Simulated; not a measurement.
# ErB2Co3, PBE with spin-orbit coupling: a self-consistent calculation at fixed positions

Program: an electronic-structure code (development build), plane waves with its own PAW datasets. The cell matches entry 1511011 of the Crystallography Open Database, at 1.013 times its volume per atom.

## Input

Lengths are in Å, energies in eV and positions fractional. Keys for the starting density, mixing and convergence are left out.

```yaml
crystal:
  lattice:
    - [2.513438, 4.353398, 0.0]
    - [-2.513438, 4.353398, 0.0]
    - [0.0, 0.0, 3.03661]
  atoms:
    - { symbol: Er, position: [0.0, 0.0, 0.0], spin: 3, spin_axis: [0.0, 0.0, 1.0] }
    - { symbol: B, position: [0.3333, 0.3334, 0.0] }
    - { symbol: B, position: [0.6666, 0.6667, 0.0] }
    - { symbol: Co, position: [0.5, 0.5, 0.5], spin: 3, spin_axis: [0.0, 0.0, 1.0] }
    - { symbol: Co, position: [0.5, 0.0, 0.5], spin: 3, spin_axis: [0.0, 0.0, 1.0] }
    - { symbol: Co, position: [0.0, 0.5, 0.5], spin: 3, spin_axis: [0.0, 0.0, 1.0] }
kpoints:
  mp_grid: { grid: [4, 4, 6], shift: [0.0, 0.0, 0.0] }
magnetization:
  noncollinear: true
  spin_orbit: true
scf:
  occupations: { method: fermi_dirac }
hamiltonian:
  pseudopotentials: { kind: paw_fr }
  xc: pbe
basis:
  ecutwfc: 420
```

## Result

- Free energy: -27795.2359 eV per cell, -4632.5393 eV per atom (its zero depends on the PAW datasets)
- Energy extrapolated to zero smearing: -27795.1499 eV per cell
- Valence electrons: 79
- k-points at the start of the run: 40
- Spin: spinor wavefunctions
- Total spin moment of the cell: about (0.0, 0.0, 2.6) μB

Electrons near each atom are the smooth valence density's integral over a sphere (radii in Å: Er 1.40, B 1.15, Co 1.39). The spheres may overlap, only waves up to 11 Å⁻¹ are summed, and the values aren't ionic charges. The spin moments are the program's own, under a smooth weight round each atom that overlaps its neighbours', so an atom can show some of a neighbour's spin and they needn't add up to the total.

| Atom | Electrons | Spin moment (x, y, z), μB |
|---|---|---|
| Er 1 | 19.97 | 0.00, 0.00, 2.33 |
| B 2 | 2.95 | 0.00, 0.00, 0.00 |
| B 3 | 2.95 | 0.00, 0.00, 0.00 |
| Co 4 | 17.31 | 0.00, 0.00, 0.05 |
| Co 5 | 17.31 | 0.00, 0.00, 0.10 |
| Co 6 | 17.31 | 0.00, 0.00, 0.10 |

Long-wave Fourier components of the smooth valence density, as its integral over the cell times exp(-iG·r), in electrons:

| h k l | d, Å | Re | Im |
|---|---|---|---|
| 0 1 0 | 4.353 | 0.89 | 0.00 |
| 1 0 0 | 4.353 | 0.89 | 0.00 |
| 1 1 0 | 4.353 | 0.89 | 0.00 |
| 0 0 1 | 3.037 | -20.7 | 0.00 |
| 1 -1 0 | 2.513 | 3.13 | 0.00 |
| 1 2 0 | 2.513 | 3.13 | 0.00 |
| 2 1 0 | 2.513 | 3.13 | 0.00 |
| 0 1 1 | 2.491 | 22.9 | 0.00 |
| 0 1 -1 | 2.491 | 22.9 | 0.00 |
| 1 0 1 | 2.491 | 22.9 | 0.00 |
| 1 0 -1 | 2.491 | 22.9 | 0.00 |
| 1 1 1 | 2.491 | 22.9 | 0.00 |
| 1 1 -1 | 2.491 | 22.9 | 0.00 |
| 0 2 0 | 2.177 | 41.1 | 0.00 |

This state isn't known to be the ground state. An open f shell has many self-consistent states, and a run often ends in a higher one.
